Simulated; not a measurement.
# Lu2Si2In, a composed functional: a self-consistent calculation at fixed positions

Program: an electronic-structure code (development build), plane waves with its own PAW datasets. The cell is a known structure type with other elements put in, then strained and with its atoms displaced. It was generated, and needn't be a real material.

## Input

Lengths are in Å, energies in eV and positions fractional. Keys for the starting density, mixing and convergence are left out.

```yaml
crystal:
  lattice:
    - [-0.010585, -0.020102, 4.128179]
    - [4.358622, -2.94529, 2.06718]
    - [4.389479, 2.975422, -2.089446]
  atoms:
    - { symbol: Lu, position: [0.582546, 0.684086, 0.764782] }
    - { symbol: Lu, position: [0.495217, 0.344193, 0.293797] }
    - { symbol: Si, position: [0.71136, 0.776732, 0.274005] }
    - { symbol: Si, position: [0.21634, 0.309072, 0.705376] }
    - { symbol: In, position: [0.008286, 0.997468, 0.012271] }
kpoints:
  mp_grid: { grid: [5, 4, 4], shift: [0.0, 0.5, 0.0] }
magnetization:
  spin_polarized: false
scf:
  occupations: { method: fermi_dirac, width: 0.1457 }
  lower_state_search: "off"
hamiltonian:
  pseudopotentials: { kind: paw }
  xc: { exchange: { slater: 0.61, rpbe: 0.39 }, correlation: lda }
basis:
  ecutwfc: 420
```

## Result

- Free energy: -36037.4978 eV per cell, -7207.4996 eV per atom (its zero depends on the PAW datasets)
- Energy extrapolated to zero smearing: -36037.4128 eV per cell
- Valence electrons: 71
- k-points at the start of the run: 40
- Spin: not polarised

Electrons near each atom are the smooth valence density's integral over a sphere (radii in Å: Lu 1.40, Si 1.40, In 1.40). The spheres may overlap, only waves up to 11 Å⁻¹ are summed, and the values aren't ionic charges.

| Atom | Electrons |
|---|---|
| Lu 1 | 22.90 |
| Lu 2 | 22.89 |
| Si 3 | 3.50 |
| Si 4 | 3.35 |
| In 5 | 11.78 |

Long-wave Fourier components of the smooth valence density, as its integral over the cell times exp(-iG·r), in electrons:

| h k l | d, Å | Re | Im |
|---|---|---|---|
| 0 0 1 | 4.907 | 5.43 | -0.16 |
| 0 1 0 | 4.876 | -10.6 | 2.11 |
| 0 1 1 | 4.374 | -18.5 | 7.64 |
| 1 0 -1 | 3.740 | 19.2 | -1.21 |
| 1 1 0 | 3.726 | 13.6 | -3.03 |
| 1 1 -1 | 3.398 | -26.6 | 5.65 |
| 1 0 0 | 3.367 | -25.9 | 8.12 |
| 0 1 -1 | 2.950 | 36.5 | 4.41 |
| 1 0 -2 | 2.694 | 36.0 | 4.31 |
| 1 2 0 | 2.673 | 28.7 | -9.95 |
| 1 -1 -1 | 2.668 | 27.1 | 0.59 |
| 1 1 1 | 2.668 | 33.1 | -15.7 |
| 0 1 2 | 2.621 | 24.0 | -9.63 |
| 0 2 1 | 2.607 | 32.6 | -10.2 |

This state isn't known to be the ground state.
